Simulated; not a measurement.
# Sc6RhTe2, a composed functional: a self-consistent calculation at fixed positions

Program: an electronic-structure code (development build), plane waves with its own PAW datasets. The cell is a slab in vacuum. It was generated, and needn't be a real material.

## Input

Lengths are in Å, energies in eV and positions fractional. Keys for the starting density, mixing and convergence are left out.

```yaml
crystal:
  lattice:
    - [3.910653, 0.0, 0.0]
    - [-0.082802, 7.895476, 0.0]
    - [0.0, 0.0, 22.35111188]
  atoms:
    - { symbol: Sc, position: [0.002507, 0.128853, 0.58291747] }
    - { symbol: Sc, position: [0.009799, 0.108171, 0.43151718] }
    - { symbol: Sc, position: [0.004563, 0.49665, 0.51781532] }
    - { symbol: Sc, position: [0.490112, 0.430528, 0.38029428] }
    - { symbol: Sc, position: [0.492077, 0.41563, 0.61970572] }
    - { symbol: Sc, position: [0.486064, 0.862215, 0.51550583] }
    - { symbol: Rh, position: [0.492751, 0.266996, 0.50905641] }
    - { symbol: Te, position: [0.992174, 0.778741, 0.61614496] }
    - { symbol: Te, position: [0.988381, 0.727595, 0.40138653] }
kpoints:
  mp_grid: { grid: [5, 3, 1], shift: [0.5, 0.5, 0.0] }
magnetization:
  spin_polarized: false
scf:
  occupations: { method: fermi_dirac }
  lower_state_search: "off"
hamiltonian:
  pseudopotentials: { kind: paw }
  xc: { exchange: r2scan, correlation: pbe }
efield:
  axis: 3
  dipole_correction: true
basis:
  ecutwfc: 500
```

## Result

- Free energy: -33249.5567 eV per cell, -3694.3952 eV per atom (its zero depends on the PAW datasets)
- Energy extrapolated to zero smearing: -33249.3682 eV per cell
- Valence electrons: 115
- k-points at the start of the run: 8
- Spin: not polarised

Electrons near each atom are the smooth valence density's integral over a sphere (radii in Å: Sc 1.40, Rh 1.40, Te 1.40). The spheres may overlap, only waves up to 11 Å⁻¹ are summed, and the values aren't ionic charges.

| Atom | Electrons |
|---|---|
| Sc 1 | 9.47 |
| Sc 2 | 9.30 |
| Sc 3 | 9.48 |
| Sc 4 | 9.20 |
| Sc 5 | 9.37 |
| Sc 6 | 9.32 |
| Rh 7 | 16.31 |
| Te 8 | 14.18 |
| Te 9 | 14.16 |

Long-wave Fourier components of the smooth valence density, as its integral over the cell times exp(-iG·r), in electrons:

| h k l | d, Å | Re | Im |
|---|---|---|---|
| 0 0 1 | 22.351 | -98.2 | 5.47 |
| 0 0 2 | 11.176 | 57.0 | -8.07 |
| 0 1 0 | 7.896 | -7.43 | -2.21 |
| 0 0 3 | 7.450 | -12.2 | 7.11 |
| 0 1 1 | 7.445 | 5.15 | 7.41 |
| 0 1 -1 | 7.445 | 4.16 | 1.77 |
| 0 1 2 | 6.449 | -0.41 | -14.1 |
| 0 1 -2 | 6.449 | 3.56 | -6.59 |
| 0 0 4 | 5.588 | -16.4 | -4.46 |
| 0 1 3 | 5.419 | -2.26 | 18.0 |
| 0 1 -3 | 5.419 | -10.8 | 14.0 |
| 0 1 4 | 4.561 | 0.28 | -16.5 |
| 0 1 -4 | 4.561 | 12.1 | -19.8 |
| 0 0 5 | 4.470 | 20.8 | 3.03 |

This state isn't known to be the ground state.
